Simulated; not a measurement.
# Ga2CdS4Sn2F4, PBE: a self-consistent calculation at fixed positions

Program: an electronic-structure code (development build), plane waves with its own PAW datasets. The cell is a stack of two films. It was generated, and needn't be a real material.

## Input

Lengths are in Å, energies in eV and positions fractional. Keys for the starting density, mixing and convergence are left out.

```yaml
crystal:
  lattice:
    - [5.759146, -0.105914, -0.085171]
    - [-0.105914, 5.769723, -0.066775]
    - [-0.146428, -0.114801, 9.372288]
  atoms:
    - { symbol: Ga, position: [0.56451, 0.298321, 0.459605] }
    - { symbol: Ga, position: [0.563971, 0.841895, 0.220815] }
    - { symbol: Cd, position: [0.075931, 0.832495, 0.457219] }
    - { symbol: S, position: [0.291732, 0.113871, 0.286015] }
    - { symbol: S, position: [0.289298, 0.639234, 0.081494] }
    - { symbol: S, position: [0.801849, 0.572761, 0.305634] }
    - { symbol: S, position: [0.79359, 0.076692, 0.075619] }
    - { symbol: Sn, position: [0.739876, 0.239149, 0.687493] }
    - { symbol: Sn, position: [0.274998, 0.740463, 0.862163] }
    - { symbol: F, position: [0.034677, 0.544821, 0.680375] }
    - { symbol: F, position: [0.956462, 0.057836, 0.880791] }
    - { symbol: F, position: [0.393487, 0.93513, 0.68522] }
    - { symbol: F, position: [0.58028, 0.439804, 0.875015] }
kpoints:
  mp_grid: { grid: [3, 3, 2], shift: [0.5, 0.0, 0.5] }
magnetization:
  spin_polarized: false
scf:
  occupations: { method: fermi_dirac, width: 0.011 }
  lower_state_search: "off"
hamiltonian:
  pseudopotentials: { kind: paw }
  xc: pbe
basis:
  ecutwfc: 420
```

## Result

- Free energy: -34708.0490 eV per cell, -2669.8499 eV per atom (its zero depends on the PAW datasets)
- Energy extrapolated to zero smearing: -34708.0485 eV per cell
- Valence electrons: 126
- k-points at the start of the run: 9
- Spin: not polarised

Electrons near each atom are the smooth valence density's integral over a sphere (radii in Å: Ga 1.40, Cd 1.40, S 1.32, Sn 1.40, F 0.96). The spheres may overlap, only waves up to 11 Å⁻¹ are summed, and the values aren't ionic charges.

| Atom | Electrons |
|---|---|
| Ga 1 | 11.97 |
| Ga 2 | 12.27 |
| Cd 3 | 18.56 |
| S 4 | 5.20 |
| S 5 | 5.50 |
| S 6 | 5.27 |
| S 7 | 5.06 |
| Sn 8 | 12.04 |
| Sn 9 | 12.22 |
| F 10 | 6.62 |
| F 11 | 6.60 |
| F 12 | 6.65 |
| F 13 | 6.60 |

Long-wave Fourier components of the smooth valence density, as its integral over the cell times exp(-iG·r), in electrons:

| h k l | d, Å | Re | Im |
|---|---|---|---|
| 0 0 1 | 9.367 | -13.5 | 7.74 |
| 0 1 0 | 5.766 | 11.8 | 13.9 |
| 1 0 0 | 5.754 | -5.70 | 0.43 |
| 1 0 -1 | 4.972 | -10.2 | -9.54 |
| 0 1 -1 | 4.965 | -13.7 | 12.4 |
| 0 1 1 | 4.857 | 8.59 | -2.43 |
| 1 0 1 | 4.836 | -4.98 | 5.65 |
| 0 0 2 | 4.684 | -5.93 | 13.2 |
| 1 -1 0 | 4.151 | -26.1 | -17.5 |
| 1 1 0 | 3.999 | 34.8 | 6.72 |
| 1 -1 -1 | 3.802 | 5.08 | 54.7 |
| 1 -1 1 | 3.788 | 6.42 | 15.9 |
| 1 1 -1 | 3.730 | 1.86 | -34.8 |
| 1 0 -2 | 3.689 | 2.62 | -11.5 |

This state isn't known to be the ground state.
